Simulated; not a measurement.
# Au2F12Ca, PBE: a self-consistent calculation at fixed positions

Program: an electronic-structure code (development build), plane waves with its own PAW datasets. The cell is strained, with displaced atoms. It was generated, and needn't be a real material.

## Input

Lengths are in Å, energies in eV and positions fractional. Keys for the starting density, mixing and convergence are left out.

```yaml
crystal:
  lattice:
    - [5.134091, -0.069889, -0.002347]
    - [-0.069889, 5.014094, 0.05031]
    - [-0.00394, 0.084481, 8.819572]
  atoms:
    - { symbol: Au, position: [0.006308, 0.505673, 0.26792] }
    - { symbol: Au, position: [0.491374, 0.961457, 0.752883] }
    - { symbol: F, position: [0.276624, 0.811654, 0.265612] }
    - { symbol: F, position: [0.719365, 0.759937, 0.690962] }
    - { symbol: F, position: [0.719954, 0.160137, 0.266473] }
    - { symbol: F, position: [0.262878, 0.282662, 0.728138] }
    - { symbol: F, position: [0.97525, 0.456883, 0.046058] }
    - { symbol: F, position: [0.503223, 0.956593, 0.948681] }
    - { symbol: F, position: [0.917755, 0.534637, 0.508311] }
    - { symbol: F, position: [0.527337, 0.010651, 0.526519] }
    - { symbol: Ca, position: [0.978031, 0.982752, 0.021321] }
    - { symbol: F, position: [0.289038, 0.202823, 0.276647] }
    - { symbol: F, position: [0.226, 0.776595, 0.725549] }
    - { symbol: F, position: [0.771773, 0.803006, 0.267747] }
    - { symbol: F, position: [0.727583, 0.245975, 0.7287] }
kpoints:
  mp_grid: { grid: [4, 4, 2], shift: [0.0, 0.0, 0.5] }
magnetization:
  spin_polarized: false
scf:
  occupations: { method: fermi_dirac }
  lower_state_search: "off"
hamiltonian:
  pseudopotentials: { kind: paw }
  xc: pbe
basis:
  ecutwfc: 420
```

## Result

- Free energy: -37794.4823 eV per cell, -2519.6322 eV per atom (its zero depends on the PAW datasets)
- Energy extrapolated to zero smearing: -37794.4054 eV per cell
- Valence electrons: 132
- k-points at the start of the run: 16
- Spin: not polarised

Electrons near each atom are the smooth valence density's integral over a sphere (radii in Å: Au 1.40, F 0.96, Ca 1.40). The spheres may overlap, only waves up to 11 Å⁻¹ are summed, and the values aren't ionic charges.

| Atom | Electrons |
|---|---|
| Au 1 | 17.88 |
| Au 2 | 20.52 |
| F 3 | 6.58 |
| F 4 | 6.91 |
| F 5 | 6.54 |
| F 6 | 6.61 |
| F 7 | 6.70 |
| F 8 | 6.89 |
| F 9 | 6.49 |
| F 10 | 6.58 |
| Ca 11 | 8.20 |
| F 12 | 6.55 |
| F 13 | 6.97 |
| F 14 | 6.65 |
| F 15 | 6.72 |

Long-wave Fourier components of the smooth valence density, as its integral over the cell times exp(-iG·r), in electrons:

| h k l | d, Å | Re | Im |
|---|---|---|---|
| 0 0 1 | 8.818 | -2.33 | 0.12 |
| 1 0 0 | 5.133 | 2.10 | 4.97 |
| 0 1 0 | 5.012 | 17.0 | 6.19 |
| 1 0 -1 | 4.437 | 5.72 | 30.1 |
| 1 0 1 | 4.435 | 7.35 | -36.1 |
| 0 0 2 | 4.409 | -46.3 | -4.10 |
| 0 1 1 | 4.394 | 4.49 | 21.2 |
| 0 1 -1 | 4.321 | 10.1 | -23.8 |
| 1 -1 0 | 3.636 | -41.6 | 0.46 |
| 1 1 0 | 3.538 | -42.7 | -0.44 |
| 1 -1 -1 | 3.379 | 7.81 | 7.36 |
| 1 0 -2 | 3.345 | 5.46 | 12.0 |
| 1 -1 1 | 3.345 | 1.51 | 4.01 |
| 1 0 2 | 3.344 | 13.3 | 3.19 |

This state isn't known to be the ground state.
